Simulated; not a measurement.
# Co4Hg2Se4, a composed functional: a self-consistent calculation at fixed positions

Program: an electronic-structure code (development build), plane waves with its own PAW datasets. The cell is a known structure type with other elements put in, then strained and with its atoms displaced. It was generated, and needn't be a real material.

## Input

Lengths are in Å, energies in eV and positions fractional. Keys for the starting density, mixing and convergence are left out.

```yaml
crystal:
  lattice:
    - [3.891069, -0.01206, -0.020523]
    - [-0.0239, 7.854532, 0.141513]
    - [-1.898144, 0.116972, 6.05708]
  atoms:
    - { symbol: Co, position: [0.645098, 0.14544, 0.404563] }
    - { symbol: Co, position: [0.382535, 0.658588, 0.095549] }
    - { symbol: Co, position: [0.358754, 0.848796, 0.571452] }
    - { symbol: Co, position: [0.636665, 0.34103, 0.917115] }
    - { symbol: Hg, position: [0.004537, 0.999999, 0.984691] }
    - { symbol: Hg, position: [0.013732, 0.509333, 0.484084] }
    - { symbol: Se, position: [0.20101, 0.370544, 0.233616] }
    - { symbol: Se, position: [0.760456, 0.880173, 0.262866] }
    - { symbol: Se, position: [0.814211, 0.620512, 0.76007] }
    - { symbol: Se, position: [0.213367, 0.138992, 0.719656] }
kpoints:
  mp_grid: { grid: [5, 3, 3], shift: [0.0, 0.5, 0.0] }
magnetization:
  spin_polarized: false
scf:
  occupations: { method: methfessel_paxton, width: 0.1411 }
  lower_state_search: "off"
hamiltonian:
  pseudopotentials: { kind: paw }
  xc: { exchange: r2scan, correlation: pbesol }
basis:
  ecutwfc: 500
```

## Result

- Free energy: -70156.0540 eV per cell, -7015.6054 eV per atom (its zero depends on the PAW datasets)
- Energy extrapolated to zero smearing: -70156.0555 eV per cell
- Valence electrons: 172
- k-points at the start of the run: 23
- Spin: not polarised

Electrons near each atom are the smooth valence density's integral over a sphere (radii in Å: Co 1.39, Hg 1.40, Se 1.40). The spheres may overlap, only waves up to 11 Å⁻¹ are summed, and the values aren't ionic charges.

| Atom | Electrons |
|---|---|
| Co 1 | 16.38 |
| Co 2 | 16.35 |
| Co 3 | 16.23 |
| Co 4 | 16.34 |
| Hg 5 | 18.82 |
| Hg 6 | 18.93 |
| Se 7 | 15.39 |
| Se 8 | 15.30 |
| Se 9 | 15.29 |
| Se 10 | 15.31 |

Long-wave Fourier components of the smooth valence density, as its integral over the cell times exp(-iG·r), in electrons:

| h k l | d, Å | Re | Im |
|---|---|---|---|
| 0 1 0 | 7.851 | 1.14 | -0.42 |
| 0 0 1 | 6.044 | -2.00 | -3.32 |
| 0 1 1 | 4.875 | 1.30 | -1.38 |
| 0 1 -1 | 4.707 | -2.52 | -2.37 |
| 0 2 0 | 3.925 | 8.70 | -1.93 |
| 1 0 0 | 3.707 | 4.53 | -0.38 |
| 1 0 -1 | 3.701 | -2.54 | -1.62 |
| 1 -1 -1 | 3.370 | -4.46 | -4.94 |
| 1 1 0 | 3.359 | -2.50 | 0.16 |
| 0 2 1 | 3.348 | 18.0 | 1.95 |
| 1 -1 0 | 3.345 | -3.95 | 3.14 |
| 1 1 -1 | 3.326 | 5.17 | -3.15 |
| 0 2 -1 | 3.239 | -21.9 | 4.08 |
| 0 0 2 | 3.022 | 5.62 | 2.78 |

This state isn't known to be the ground state.
